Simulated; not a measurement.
# Bi2IO4Lu, PBE: a self-consistent calculation at fixed positions

Program: an electronic-structure code (development build), plane waves with its own PAW datasets. The cell is strained, with displaced atoms. It was generated, and needn't be a real material.

## Input

Lengths are in Å, energies in eV and positions fractional. Keys for the starting density, mixing and convergence are left out.

```yaml
crystal:
  lattice:
    - [4.007923, 0.023132, -0.057092]
    - [0.023132, 3.978588, -0.00209]
    - [-0.140751, -0.005152, 9.764698]
  atoms:
    - { symbol: Bi, position: [0.523094, 0.481174, 0.73794] }
    - { symbol: Bi, position: [0.510746, 0.509539, 0.255185] }
    - { symbol: I, position: [0.996694, 0.992642, 0.507381] }
    - { symbol: O, position: [0.497713, 0.012072, 0.854348] }
    - { symbol: O, position: [0.976803, 0.509501, 0.865987] }
    - { symbol: O, position: [0.534613, 0.011411, 0.134202] }
    - { symbol: O, position: [0.00834, 0.513514, 0.138952] }
    - { symbol: Lu, position: [0.993607, 0.997531, 0.013631] }
kpoints:
  mp_grid: { grid: [5, 5, 2], shift: [0.5, 0.5, 0.0] }
magnetization:
  spin_polarized: false
scf:
  occupations: { method: fermi_dirac }
  lower_state_search: "off"
hamiltonian:
  pseudopotentials: { kind: paw }
  xc: pbe
basis:
  ecutwfc: 420
```

## Result

- Free energy: -49312.7287 eV per cell, -6164.0911 eV per atom (its zero depends on the PAW datasets)
- Energy extrapolated to zero smearing: -49312.7286 eV per cell
- Valence electrons: 96
- k-points at the start of the run: 26
- Spin: not polarised

Electrons near each atom are the smooth valence density's integral over a sphere (radii in Å: Bi 1.40, I 1.40, O 0.95, Lu 1.40). The spheres may overlap, only waves up to 11 Å⁻¹ are summed, and the values aren't ionic charges.

| Atom | Electrons |
|---|---|
| Bi 1 | 12.66 |
| Bi 2 | 12.62 |
| I 3 | 15.10 |
| O 4 | 5.62 |
| O 5 | 5.62 |
| O 6 | 5.66 |
| O 7 | 5.66 |
| Lu 8 | 22.83 |

Long-wave Fourier components of the smooth valence density, as its integral over the cell times exp(-iG·r), in electrons:

| h k l | d, Å | Re | Im |
|---|---|---|---|
| 0 0 1 | 9.762 | 21.4 | -1.09 |
| 0 0 2 | 4.881 | 8.49 | -5.83 |
| 1 0 0 | 4.006 | 12.4 | 4.69 |
| 0 1 0 | 3.978 | 12.3 | 0.30 |
| 1 0 -1 | 3.744 | 9.01 | 2.88 |
| 0 1 -1 | 3.685 | 6.32 | 0.50 |
| 0 1 1 | 3.683 | 9.90 | -0.90 |
| 1 0 1 | 3.670 | 7.97 | -0.08 |
| 0 0 3 | 3.254 | -6.86 | -3.41 |
| 1 0 -2 | 3.141 | 44.0 | 2.32 |
| 0 1 -2 | 3.085 | 43.0 | 4.59 |
| 0 1 2 | 3.083 | 43.1 | -2.20 |
| 1 0 2 | 3.054 | 43.9 | -4.06 |
| 1 1 0 | 2.840 | 23.7 | 2.19 |

This state isn't known to be the ground state.
